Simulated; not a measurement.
# Co2ErSi2, a composed functional: a self-consistent calculation at fixed positions

Program: an electronic-structure code (development build), plane waves with its own PAW datasets. The cell is a known structure type with other elements put in, at an estimated volume. It was generated, and needn't be a real material.

## Input

Lengths are in Å, energies in eV and positions fractional. Keys for the starting density, mixing and convergence are left out.

```yaml
crystal:
  lattice:
    - [0.0, 3.894555, 0.0]
    - [3.894555, 0.0, 0.0]
    - [1.947278, 1.947278, -5.156426]
  atoms:
    - { symbol: Co, position: [0.75, 0.25, 0.5] }
    - { symbol: Co, position: [0.25, 0.75, 0.5] }
    - { symbol: Er, position: [0.0, 0.0, 0.0] }
    - { symbol: Si, position: [0.375, 0.375, 0.25] }
    - { symbol: Si, position: [0.625, 0.625, 0.75] }
kpoints:
  mp_grid: { grid: [5, 5, 4], shift: [0.5, 0.5, 0.0] }
magnetization:
  spin_polarized: false
scf:
  occupations: { method: fermi_dirac, width: 0.1252 }
  lower_state_search: standard
hamiltonian:
  pseudopotentials: { kind: paw }
  xc: { exchange: r2scan, correlation: pbesol }
basis:
  ecutwfc: 500
```

## Result

- Free energy: -23665.1896 eV per cell, -4733.0379 eV per atom (its zero depends on the PAW datasets)
- Energy extrapolated to zero smearing: -23664.9138 eV per cell
- Valence electrons: 64
- k-points at the start of the run: 51 (the crystal's symmetry wasn't imposed)
- Spin: not polarised

Electrons near each atom are the smooth valence density's integral over a sphere (radii in Å: Co 1.39, Er 1.40, Si 1.40). The spheres may overlap, only waves up to 11 Å⁻¹ are summed, and the values aren't ionic charges.

| Atom | Electrons |
|---|---|
| Co 1 | 16.94 |
| Co 2 | 16.94 |
| Er 3 | 19.97 |
| Si 4 | 3.71 |
| Si 5 | 3.71 |

Long-wave Fourier components of the smooth valence density, as its integral over the cell times exp(-iG·r), in electrons:

| h k l | d, Å | Re | Im |
|---|---|---|---|
| 0 0 1 | 5.156 | -11.9 | 0.00 |
| 0 1 1 | 3.643 | 13.8 | 0.00 |
| 1 0 1 | 3.643 | 13.8 | 0.00 |
| 0 1 0 | 3.643 | 13.8 | 0.00 |
| 1 0 0 | 3.643 | 13.8 | 0.00 |
| 1 -1 0 | 2.754 | -8.83 | 0.00 |
| 1 1 1 | 2.754 | -8.83 | 0.00 |
| 0 0 2 | 2.578 | 34.7 | 0.00 |
| 0 1 2 | 2.577 | 13.9 | 0.00 |
| 1 0 2 | 2.577 | 13.9 | 0.00 |
| 0 1 -1 | 2.577 | 13.9 | 0.00 |
| 1 0 -1 | 2.577 | 13.9 | 0.00 |
| 1 1 2 | 2.429 | 34.6 | 0.00 |
| 1 -1 1 | 2.429 | 34.6 | 0.00 |

This state isn't known to be the ground state.
